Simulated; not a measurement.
# Sb2Au2Tl4, PBE: a self-consistent calculation at fixed positions

Program: an electronic-structure code (development build), plane waves with its own PAW datasets. The cell is a known structure type with other elements put in, then strained and with its atoms displaced. It was generated, and needn't be a real material.

## Input

Lengths are in Å, energies in eV and positions fractional. Keys for the starting density, mixing and convergence are left out.

```yaml
crystal:
  lattice:
    - [5.014359, 4.119922, -0.030725]
    - [4.979944, -4.077693, -0.00032]
    - [0.019542, 0.023485, -6.307331]
  atoms:
    - { symbol: Sb, position: [0.233637, 0.777868, 0.749242] }
    - { symbol: Sb, position: [0.805065, 0.183539, 0.227416] }
    - { symbol: Au, position: [0.500455, 0.509516, 0.983657] }
    - { symbol: Au, position: [0.49265, 0.502968, 0.511139] }
    - { symbol: Tl, position: [0.657469, 0.988585, 0.743705] }
    - { symbol: Tl, position: [0.314831, 0.022916, 0.251701] }
    - { symbol: Tl, position: [0.998428, 0.666374, 0.230963] }
    - { symbol: Tl, position: [0.9979, 0.33765, 0.774764] }
kpoints:
  mp_grid: { grid: [3, 3, 3], shift: [0.0, 0.0, 0.0] }
magnetization:
  spin_polarized: false
scf:
  occupations: { method: fermi_dirac }
  lower_state_search: "off"
hamiltonian:
  pseudopotentials: { kind: paw }
  xc: pbe
basis:
  ecutwfc: 420
```

## Result

- Free energy: -85043.8786 eV per cell, -10630.4848 eV per atom (its zero depends on the PAW datasets)
- Energy extrapolated to zero smearing: -85043.8150 eV per cell
- Valence electrons: 120
- k-points at the start of the run: 14
- Spin: not polarised

Electrons near each atom are the smooth valence density's integral over a sphere (radii in Å: Sb 1.40, Au 1.40, Tl 1.40). The spheres may overlap, only waves up to 11 Å⁻¹ are summed, and the values aren't ionic charges.

| Atom | Electrons |
|---|---|
| Sb 1 | 13.08 |
| Sb 2 | 12.96 |
| Au 3 | 17.73 |
| Au 4 | 17.71 |
| Tl 5 | 11.17 |
| Tl 6 | 11.17 |
| Tl 7 | 11.17 |
| Tl 8 | 11.17 |

Long-wave Fourier components of the smooth valence density, as its integral over the cell times exp(-iG·r), in electrons:

| h k l | d, Å | Re | Im |
|---|---|---|---|
| 1 0 0 | 6.364 | -16.5 | -2.06 |
| 0 1 0 | 6.312 | -15.7 | 1.57 |
| 0 0 1 | 6.307 | 4.18 | 2.96 |
| 1 1 0 | 4.997 | 34.0 | -1.13 |
| 1 0 1 | 4.502 | 8.95 | -4.64 |
| 0 1 -1 | 4.466 | 6.65 | 4.13 |
| 1 0 -1 | 4.458 | -2.12 | 8.89 |
| 0 1 1 | 4.457 | -8.81 | -6.51 |
| 1 -1 0 | 4.099 | -5.50 | 5.37 |
| 1 1 1 | 3.929 | 2.53 | 0.22 |
| 1 1 -1 | 3.905 | -1.63 | -3.44 |
| 1 -1 1 | 3.448 | -20.5 | -1.36 |
| 1 -1 -1 | 3.425 | 16.5 | 3.12 |
| 2 0 0 | 3.182 | 15.1 | 4.05 |

This state isn't known to be the ground state.
